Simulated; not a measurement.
# VO, a composed functional +U: a self-consistent calculation at fixed positions

Program: an electronic-structure code (development build), plane waves with its own PAW datasets. The system is an isolated atom, molecule or cluster in a periodic box.

## Input

Lengths are in Å, energies in eV and positions fractional. Keys for the starting density, mixing and convergence are left out.

```yaml
crystal:
  lattice:
    - [9.239046, 0.0, 0.0]
    - [0.0, 13.663795, 0.0]
    - [0.0, 0.0, 9.404045]
  atoms:
    - { symbol: V, position: [0.855076, 0.000658, 0.915541] }
    - { symbol: O, position: [0.839116, 0.797964, 0.810322] }
kpoints:
  mp_grid: { grid: [1, 1, 1], shift: [0.0, 0.0, 0.0] }
magnetization:
  spin_polarized: false
scf:
  occupations: { method: fermi_dirac }
  lower_state_search: "off"
hamiltonian:
  pseudopotentials: { kind: paw }
  xc: { exchange: r2scan, correlation: pbesol }
  hubbard:
    projectors: all-electron-ortho-atomic
    sites: [{ species: V, l: d, u: 2.95, j: 0.53 }]
basis:
  ecutwfc: 500
```

## Result

- Free energy: -3477.2236 eV per cell, -1738.6118 eV per atom (its zero depends on the PAW datasets)
- Energy extrapolated to zero smearing: -3477.0946 eV per cell
- Valence electrons: 19
- k-points at the start of the run: 1
- Spin: not polarised

Electrons near each atom are the smooth valence density's integral over a sphere (radii in Å: V 1.40, O 0.95). The spheres may overlap, only waves up to 11 Å⁻¹ are summed, and the values aren't ionic charges.

| Atom | Electrons |
|---|---|
| V 1 | 11.50 |
| O 2 | 5.24 |

Eigenvalues of the Hubbard occupation matrices (for one spin):

- V 1 3d: 0.00 0.00 0.00 0.90 0.99

Long-wave Fourier components of the smooth valence density, as its integral over the cell times exp(-iG·r), in electrons:

| h k l | d, Å | Re | Im |
|---|---|---|---|
| 0 1 0 | 13.664 | 14.1 | 6.16 |
| 0 0 1 | 9.404 | 12.5 | 11.8 |
| 1 0 0 | 9.239 | 10.6 | 14.6 |
| 0 1 1 | 7.747 | 5.22 | 9.81 |
| 0 1 -1 | 7.747 | 16.1 | -5.41 |
| 1 1 0 | 7.654 | 3.10 | 13.8 |
| 1 -1 0 | 7.654 | 13.0 | 7.56 |
| 0 2 0 | 6.832 | 6.49 | 3.47 |
| 1 0 1 | 6.591 | -2.12 | 16.0 |
| 1 0 -1 | 6.591 | 16.3 | 3.08 |
| 1 1 1 | 5.936 | -4.18 | 9.12 |
| 1 1 -1 | 5.936 | 13.0 | 9.26 |
| 1 -1 1 | 5.936 | 4.87 | 15.6 |
| 1 -1 -1 | 5.936 | 11.0 | -1.75 |

This state isn't known to be the ground state.
